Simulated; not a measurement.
# Se4Nb2Na2, a composed functional: a self-consistent calculation at fixed positions

Program: an electronic-structure code (development build), plane waves with its own PAW datasets. The cell is strained, with displaced atoms. It was generated, and needn't be a real material.

## Input

Lengths are in Å, energies in eV and positions fractional. Keys for the starting density, mixing and convergence are left out.

```yaml
crystal:
  lattice:
    - [1.771971, 3.069262, -0.011534]
    - [-1.763306, 3.064259, -0.008987]
    - [-0.01126, -0.052376, 15.67045]
  atoms:
    - { symbol: Se, position: [0.352778, 0.377291, 0.138282] }
    - { symbol: Se, position: [0.683702, 0.59761, 0.628092] }
    - { symbol: Se, position: [0.312223, 0.35321, 0.369106] }
    - { symbol: Se, position: [0.649057, 0.646167, 0.874312] }
    - { symbol: Nb, position: [0.946859, 0.021438, 0.266909] }
    - { symbol: Nb, position: [0.956177, 0.027006, 0.755932] }
    - { symbol: Na, position: [0.060897, 0.980694, 0.974383] }
    - { symbol: Na, position: [0.923833, 0.03904, 0.514122] }
kpoints:
  mp_grid: { grid: [4, 4, 1], shift: [0, 0, 0] }
magnetization:
  spin_polarized: false
scf:
  occupations: { method: cold, width: 0.0314 }
hamiltonian:
  pseudopotentials: { kind: paw }
  xc:
    exchange: hjs_pbesol
    correlation: pbesol
    exx: { coeff: 0.214, omega: 0.285 }
basis:
  ecutwfc: 420
```

## Result

The hybrid ran on the mesh above. Its free energy and density were then corrected to a 6×6×2 mesh, by adding the change that a PBEsol run showed between the two meshes.

- Free energy: -33729.6013 eV per cell, -4216.2002 eV per atom (its zero depends on the PAW datasets)
- Valence electrons: 108
- k-points at the start of the run: 10
- Spin: not polarised

Electrons near each atom are the smooth valence density's integral over a sphere (radii in Å: Se 1.40, Nb 1.40, Na 1.40). The spheres may overlap, only waves up to 11 Å⁻¹ are summed, and the values aren't ionic charges.

| Atom | Electrons |
|---|---|
| Se 1 | 14.95 |
| Se 2 | 15.08 |
| Se 3 | 15.25 |
| Se 4 | 15.20 |
| Nb 5 | 11.13 |
| Nb 6 | 10.97 |
| Na 7 | 8.51 |
| Na 8 | 8.43 |

Long-wave Fourier components of the smooth valence density, as its integral over the cell times exp(-iG·r), in electrons:

| h k l | d, Å | Re | Im |
|---|---|---|---|
| 0 0 1 | 15.670 | -1.32 | 1.20 |
| 0 0 2 | 7.835 | -11.0 | 4.62 |
| 0 0 3 | 5.223 | 0.71 | 8.44 |
| 0 0 4 | 3.917 | -20.8 | 0.07 |
| 0 0 5 | 3.134 | -2.05 | 11.6 |
| 1 1 0 | 3.067 | 14.3 | 0.92 |
| 1 0 0 | 3.067 | 3.33 | 4.65 |
| 0 1 0 | 3.059 | -3.72 | -4.25 |
| 1 1 -1 | 3.013 | -29.4 | -5.86 |
| 1 0 -1 | 3.012 | 23.8 | -7.10 |
| 1 0 1 | 3.007 | -30.0 | -3.20 |
| 1 1 1 | 3.006 | 32.6 | 0.30 |
| 0 1 -1 | 3.004 | 23.1 | 4.06 |
| 0 1 1 | 3.001 | -21.9 | 6.48 |

This state isn't known to be the ground state.
